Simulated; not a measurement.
# Ge3Yb3Ag3, a composed functional: a self-consistent calculation at fixed positions

Program: an electronic-structure code (development build), plane waves with its own PAW datasets. The cell is strained, with displaced atoms. It was generated, and needn't be a real material.

## Input

Lengths are in Å, energies in eV and positions fractional. Keys for the starting density, mixing and convergence are left out.

```yaml
crystal:
  lattice:
    - [7.209941, 0.001504, 0.018991]
    - [-3.603668, 6.21879, -0.009347]
    - [0.011145, 0.000101, 4.20722]
  atoms:
    - { symbol: Ge, position: [0.004755, 0.019116, 0.01652] }
    - { symbol: Yb, position: [0.569103, 0.965223, 0.973815] }
    - { symbol: Yb, position: [0.454779, 0.446954, 0.025696] }
    - { symbol: Yb, position: [0.991543, 0.593871, 0.025657] }
    - { symbol: Ge, position: [0.333426, 0.646677, 0.500833] }
    - { symbol: Ge, position: [0.655149, 0.343775, 0.50909] }
    - { symbol: Ag, position: [0.227758, 0.989253, 0.47079] }
    - { symbol: Ag, position: [0.768383, 0.758336, 0.453818] }
    - { symbol: Ag, position: [0.987986, 0.250252, 0.540959] }
kpoints:
  mp_grid: { grid: [3, 3, 4], shift: [0.0, 0.0, 0.0] }
magnetization:
  spin_polarized: false
scf:
  occupations: { method: tetrahedron }
  lower_state_search: "off"
hamiltonian:
  pseudopotentials: { kind: paw }
  xc: { exchange: rpw86, correlation: pbe }
basis:
  ecutwfc: 420
```

## Result

- Free energy: -77484.9714 eV per cell, -8609.4413 eV per atom (its zero depends on the PAW datasets)
- Valence electrons: 171
- k-points at the start of the run: 19
- Spin: not polarised

Electrons near each atom are the smooth valence density's integral over a sphere (radii in Å: Ge 1.40, Yb 1.40, Ag 1.40). The spheres may overlap, only waves up to 11 Å⁻¹ are summed, and the values aren't ionic charges.

| Atom | Electrons |
|---|---|
| Ge 1 | 13.04 |
| Yb 2 | 22.04 |
| Yb 3 | 22.12 |
| Yb 4 | 22.07 |
| Ge 5 | 13.08 |
| Ge 6 | 13.05 |
| Ag 7 | 18.12 |
| Ag 8 | 18.23 |
| Ag 9 | 18.12 |

Long-wave Fourier components of the smooth valence density, as its integral over the cell times exp(-iG·r), in electrons:

| h k l | d, Å | Re | Im |
|---|---|---|---|
| 1 0 0 | 6.239 | 1.87 | 4.64 |
| 1 -1 0 | 6.237 | 7.08 | -0.89 |
| 0 1 0 | 6.220 | -1.47 | 8.77 |
| 0 0 1 | 4.207 | 1.30 | -6.80 |
| 2 -1 0 | 3.605 | -4.76 | -5.30 |
| 1 1 0 | 3.595 | 3.52 | -2.26 |
| 1 -2 0 | 3.594 | -5.29 | 9.90 |
| 1 0 1 | 3.496 | -11.7 | 1.34 |
| 1 -1 1 | 3.495 | -14.7 | -7.35 |
| 0 1 1 | 3.485 | 2.26 | 9.92 |
| 0 1 -1 | 3.485 | -13.9 | 2.40 |
| 1 0 -1 | 3.481 | -9.31 | 4.30 |
| 1 -1 -1 | 3.481 | 4.11 | 9.99 |
| 2 0 0 | 3.119 | 30.6 | -1.83 |

This state isn't known to be the ground state.
